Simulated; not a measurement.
# Rh4O8Re2, a composed functional: a self-consistent calculation at fixed positions

Program: an electronic-structure code (development build), plane waves with its own PAW datasets. The cell is a known structure type with other elements put in, at an estimated volume. It was generated, and needn't be a real material.

## Input

Lengths are in Å, energies in eV and positions fractional. Keys for the starting density, mixing and convergence are left out.

```yaml
crystal:
  lattice:
    - [0.0, 4.260197, 4.260197]
    - [4.260197, 0.0, 4.260197]
    - [4.260197, 4.260197, 0.0]
  atoms:
    - { symbol: Rh, position: [0.625, 0.625, 0.625] }
    - { symbol: Rh, position: [0.125, 0.625, 0.625] }
    - { symbol: Rh, position: [0.625, 0.625, 0.125] }
    - { symbol: Rh, position: [0.625, 0.125, 0.625] }
    - { symbol: O, position: [0.38, 0.38, 0.38] }
    - { symbol: O, position: [0.39, 0.87, 0.87] }
    - { symbol: O, position: [0.38, 0.38, 0.86] }
    - { symbol: O, position: [0.87, 0.39, 0.87] }
    - { symbol: O, position: [0.86, 0.38, 0.38] }
    - { symbol: O, position: [0.87, 0.87, 0.87] }
    - { symbol: O, position: [0.38, 0.86, 0.38] }
    - { symbol: O, position: [0.87, 0.87, 0.39] }
    - { symbol: Re, position: [0.0, 0.0, 0.0] }
    - { symbol: Re, position: [0.25, 0.25, 0.25] }
kpoints:
  mp_grid: { grid: [4, 4, 4], shift: [0.0, 0.0, 0.0] }
magnetization:
  spin_polarized: false
scf:
  occupations: { method: fermi_dirac }
  lower_state_search: "off"
hamiltonian:
  pseudopotentials: { kind: paw }
  xc: { exchange: r2scan, correlation: pbesol }
total_charge: 1
basis:
  ecutwfc: 500
```

## Result

- Free energy: -52043.1885 eV per cell, -3717.3706 eV per atom (its zero depends on the PAW datasets)
- Energy extrapolated to zero smearing: -52043.0675 eV per cell
- Valence electrons: 145
- k-points at the start of the run: 8
- Spin: not polarised

Electrons near each atom are the smooth valence density's integral over a sphere (radii in Å: Rh 1.40, O 0.95, Re 1.40). The spheres may overlap, only waves up to 11 Å⁻¹ are summed, and the values aren't ionic charges.

| Atom | Electrons |
|---|---|
| Rh 1 | 16.47 |
| Rh 2 | 16.47 |
| Rh 3 | 16.47 |
| Rh 4 | 16.47 |
| O 5 | 5.78 |
| O 6 | 5.78 |
| O 7 | 5.78 |
| O 8 | 5.78 |
| O 9 | 5.78 |
| O 10 | 5.78 |
| O 11 | 5.78 |
| O 12 | 5.78 |
| Re 13 | 14.16 |
| Re 14 | 14.16 |

Long-wave Fourier components of the smooth valence density, as its integral over the cell times exp(-iG·r), in electrons:

| h k l | d, Å | Re | Im |
|---|---|---|---|
| 0 0 1 | 4.919 | -9.71 | 9.71 |
| 0 1 0 | 4.919 | -9.71 | 9.71 |
| 1 0 0 | 4.919 | -9.71 | 9.71 |
| 1 1 1 | 4.919 | -9.71 | -9.71 |
| 0 1 -1 | 3.012 | 16.4 | 0.00 |
| 1 0 -1 | 3.012 | 16.4 | 0.00 |
| 1 1 2 | 3.012 | 16.4 | 0.00 |
| 1 2 1 | 3.012 | 16.4 | 0.00 |
| 1 -1 0 | 3.012 | 16.4 | 0.00 |
| 2 1 1 | 3.012 | 16.4 | 0.00 |
| 0 1 2 | 2.569 | 19.7 | 19.7 |
| 0 2 1 | 2.569 | 19.7 | 19.7 |
| 1 0 2 | 2.569 | 19.7 | 19.7 |
| 1 1 -1 | 2.569 | 19.7 | -19.7 |

This state isn't known to be the ground state.
